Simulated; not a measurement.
# Rb2Sr2F12, PBE: a self-consistent calculation at fixed positions

Program: an electronic-structure code (development build), plane waves with its own PAW datasets. The cell is a known structure type with other elements put in, then strained and with its atoms displaced. It was generated, and needn't be a real material.

## Input

Lengths are in Å, energies in eV and positions fractional. Keys for the starting density, mixing and convergence are left out.

```yaml
crystal:
  lattice:
    - [4.010526, 5.970147, -0.071914]
    - [3.870063, -5.876135, 0.045728]
    - [0.019069, 0.057337, -5.813559]
  atoms:
    - { symbol: Rb, position: [0.231243, 0.747991, 0.560263] }
    - { symbol: Rb, position: [0.70969, 0.238169, 0.465922] }
    - { symbol: Sr, position: [0.519359, 0.982291, 0.976301] }
    - { symbol: Sr, position: [0.004054, 0.490199, 0.017114] }
    - { symbol: F, position: [0.409948, 0.552835, 0.842745] }
    - { symbol: F, position: [0.077436, 0.933443, 0.849066] }
    - { symbol: F, position: [0.575823, 0.428892, 0.141188] }
    - { symbol: F, position: [0.917794, 0.059937, 0.165161] }
    - { symbol: F, position: [0.676703, 0.920327, 0.728602] }
    - { symbol: F, position: [0.816602, 0.586117, 0.755755] }
    - { symbol: F, position: [0.925708, 0.670172, 0.261768] }
    - { symbol: F, position: [0.559495, 0.800268, 0.237418] }
    - { symbol: F, position: [0.324436, 0.087343, 0.269846] }
    - { symbol: F, position: [0.192296, 0.402557, 0.226048] }
    - { symbol: F, position: [0.047835, 0.30595, 0.751227] }
    - { symbol: F, position: [0.409053, 0.175425, 0.769647] }
kpoints:
  mp_grid: { grid: [3, 3, 3], shift: [0.5, 0.0, 0.5] }
magnetization:
  spin_polarized: false
scf:
  occupations: { method: fermi_dirac }
  lower_state_search: "off"
hamiltonian:
  pseudopotentials: { kind: paw }
  xc: pbe
basis:
  ecutwfc: 420
```

## Result

- Free energy: -23313.1496 eV per cell, -1457.0718 eV per atom (its zero depends on the PAW datasets)
- Energy extrapolated to zero smearing: -23312.5972 eV per cell
- Valence electrons: 122
- k-points at the start of the run: 14
- Spin: not polarised

Electrons near each atom are the smooth valence density's integral over a sphere (radii in Å: Rb 1.40, Sr 1.40, F 0.96). The spheres may overlap, only waves up to 11 Å⁻¹ are summed, and the values aren't ionic charges.

| Atom | Electrons |
|---|---|
| Rb 1 | 7.50 |
| Rb 2 | 7.50 |
| Sr 3 | 8.53 |
| Sr 4 | 8.45 |
| F 5 | 6.41 |
| F 6 | 6.39 |
| F 7 | 6.39 |
| F 8 | 6.40 |
| F 9 | 6.66 |
| F 10 | 6.51 |
| F 11 | 6.59 |
| F 12 | 6.57 |
| F 13 | 6.49 |
| F 14 | 6.54 |
| F 15 | 6.58 |
| F 16 | 6.54 |

Long-wave Fourier components of the smooth valence density, as its integral over the cell times exp(-iG·r), in electrons:

| h k l | d, Å | Re | Im |
|---|---|---|---|
| 1 0 0 | 6.633 | -1.17 | 0.01 |
| 0 1 0 | 6.489 | 0.37 | -0.72 |
| 1 -1 0 | 5.921 | -8.66 | 0.24 |
| 0 0 1 | 5.813 | 17.1 | 1.56 |
| 1 0 1 | 4.407 | 1.08 | -0.91 |
| 0 1 -1 | 4.342 | -1.11 | -2.94 |
| 1 0 -1 | 4.337 | -0.79 | -0.90 |
| 0 1 1 | 4.318 | -4.09 | 1.40 |
| 1 -1 1 | 4.189 | 7.18 | 1.65 |
| 1 -1 -1 | 4.108 | 7.68 | 5.40 |
| 1 1 0 | 3.939 | -16.0 | 1.18 |
| 2 -1 0 | 3.563 | -0.51 | -2.68 |
| 1 -2 0 | 3.496 | -0.52 | 2.39 |
| 2 0 0 | 3.316 | 13.4 | -1.02 |

This state isn't known to be the ground state.
